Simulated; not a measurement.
# AgCd2Au, PBE: a self-consistent calculation at fixed positions

Program: an electronic-structure code (development build), plane waves with its own PAW datasets. The cell is disordered. It was generated, and needn't be a real material.

## Input

Lengths are in Å, energies in eV and positions fractional. Keys for the starting density, mixing and convergence are left out.

```yaml
crystal:
  lattice:
    - [4.41343, -0.498363, -0.07468]
    - [-0.160582, 4.104563, -0.276045]
    - [0.024255, -0.140848, 4.190541]
  atoms:
    - { symbol: Ag, position: [0.4091, 0.351305, 0.635989] }
    - { symbol: Cd, position: [0.914523, 0.374712, 0.01787] }
    - { symbol: Cd, position: [0.471834, 0.861456, 0.113374] }
    - { symbol: Au, position: [0.020492, 0.782396, 0.559009] }
kpoints:
  mp_grid: { grid: [4, 5, 4], shift: [0.0, 0.5, 0.0] }
magnetization:
  spin_polarized: false
scf:
  occupations: { method: fermi_dirac }
  lower_state_search: "off"
hamiltonian:
  pseudopotentials: { kind: paw }
  xc: pbe
basis:
  ecutwfc: 420
```

## Result

- Free energy: -37248.4557 eV per cell, -9312.1139 eV per atom (its zero depends on the PAW datasets)
- Energy extrapolated to zero smearing: -37248.4371 eV per cell
- Valence electrons: 78
- k-points at the start of the run: 42
- Spin: not polarised

Electrons near each atom are the smooth valence density's integral over a sphere (radii in Å: Ag 1.40, Cd 1.40, Au 1.40). The spheres may overlap, only waves up to 11 Å⁻¹ are summed, and the values aren't ionic charges.

| Atom | Electrons |
|---|---|
| Ag 1 | 18.21 |
| Cd 2 | 18.92 |
| Cd 3 | 18.83 |
| Au 4 | 17.95 |

Long-wave Fourier components of the smooth valence density, as its integral over the cell times exp(-iG·r), in electrons:

| h k l | d, Å | Re | Im |
|---|---|---|---|
| 1 0 0 | 4.391 | -0.20 | -4.82 |
| 0 0 1 | 4.171 | 4.39 | 4.52 |
| 0 1 0 | 4.049 | -6.96 | 2.95 |
| 1 -1 0 | 3.230 | -11.2 | -4.64 |
| 0 1 -1 | 3.067 | -9.44 | 3.70 |
| 1 0 -1 | 3.059 | -7.48 | 7.50 |
| 1 0 1 | 2.990 | 2.50 | 14.4 |
| 1 1 0 | 2.775 | -5.13 | -1.19 |
| 0 1 1 | 2.766 | 8.55 | -14.1 |
| 1 -1 1 | 2.638 | -14.3 | 36.9 |
| 1 -1 -1 | 2.476 | -36.5 | 4.93 |
| 1 1 -1 | 2.407 | 8.34 | -38.7 |
| 1 1 1 | 2.225 | -26.4 | -25.3 |
| 2 0 0 | 2.196 | 26.3 | 19.1 |

This state isn't known to be the ground state.
